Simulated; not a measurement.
# N2SbTh2, r2SCAN: a self-consistent calculation at fixed positions

Program: an electronic-structure code (development build), plane waves with its own PAW datasets. The cell is strained, with displaced atoms. It was generated, and needn't be a real material.

## Input

Lengths are in Å, energies in eV and positions fractional. Keys for the starting density, mixing and convergence are left out.

```yaml
crystal:
  lattice:
    - [-0.093763, 4.006263, -0.020098]
    - [4.011709, -0.093763, -0.095354]
    - [2.11876, 1.989928, -6.825316]
  atoms:
    - { symbol: "N", position: [0.281868, 0.728256, 0.503663] }
    - { symbol: "N", position: [0.716956, 0.284316, 0.499489] }
    - { symbol: Sb, position: [0.035983, 0.965787, 0.011736] }
    - { symbol: Th, position: [0.375212, 0.338946, 0.299321] }
    - { symbol: Th, position: [0.682888, 0.640541, 0.670146] }
kpoints:
  mp_grid: { grid: [5, 5, 3], shift: [0.0, 0.0, 0.0] }
magnetization:
  spin_polarized: false
scf:
  occupations: { method: fermi_dirac, width: 0.0217 }
  lower_state_search: "off"
hamiltonian:
  pseudopotentials: { kind: paw }
  xc: r2scan
basis:
  ecutwfc: 500
```

## Result

- Free energy: -33765.5645 eV per cell, -6753.1129 eV per atom (its zero depends on the PAW datasets)
- Energy extrapolated to zero smearing: -33765.5612 eV per cell
- Valence electrons: 49
- k-points at the start of the run: 38
- Spin: not polarised

Electrons near each atom are the smooth valence density's integral over a sphere (radii in Å: N 1.02, Sb 1.40, Th 1.40). The spheres may overlap, only waves up to 11 Å⁻¹ are summed, and the values aren't ionic charges.

| Atom | Electrons |
|---|---|
| N 1 | 5.00 |
| N 2 | 5.04 |
| Sb 3 | 13.17 |
| Th 4 | 8.62 |
| Th 5 | 8.78 |

Long-wave Fourier components of the smooth valence density, as its integral over the cell times exp(-iG·r), in electrons:

| h k l | d, Å | Re | Im |
|---|---|---|---|
| 0 0 1 | 6.761 | -3.63 | -1.57 |
| 0 1 1 | 3.891 | 6.12 | 0.47 |
| 1 0 1 | 3.850 | 5.95 | -2.68 |
| 1 0 0 | 3.826 | 2.34 | -1.21 |
| 0 1 0 | 3.791 | 2.34 | 1.92 |
| 0 0 2 | 3.381 | 11.0 | -2.88 |
| 0 1 2 | 3.067 | 15.7 | 2.69 |
| 1 0 2 | 3.010 | 14.4 | -3.17 |
| 1 0 -1 | 2.976 | 17.2 | -3.37 |
| 0 1 -1 | 2.925 | 16.8 | 2.22 |
| 1 -1 0 | 2.900 | 8.34 | -5.75 |
| 1 1 1 | 2.767 | 8.07 | -0.53 |
| 1 -1 -1 | 2.691 | 11.2 | -1.72 |
| 1 -1 1 | 2.641 | 10.5 | -3.29 |

This state isn't known to be the ground state.
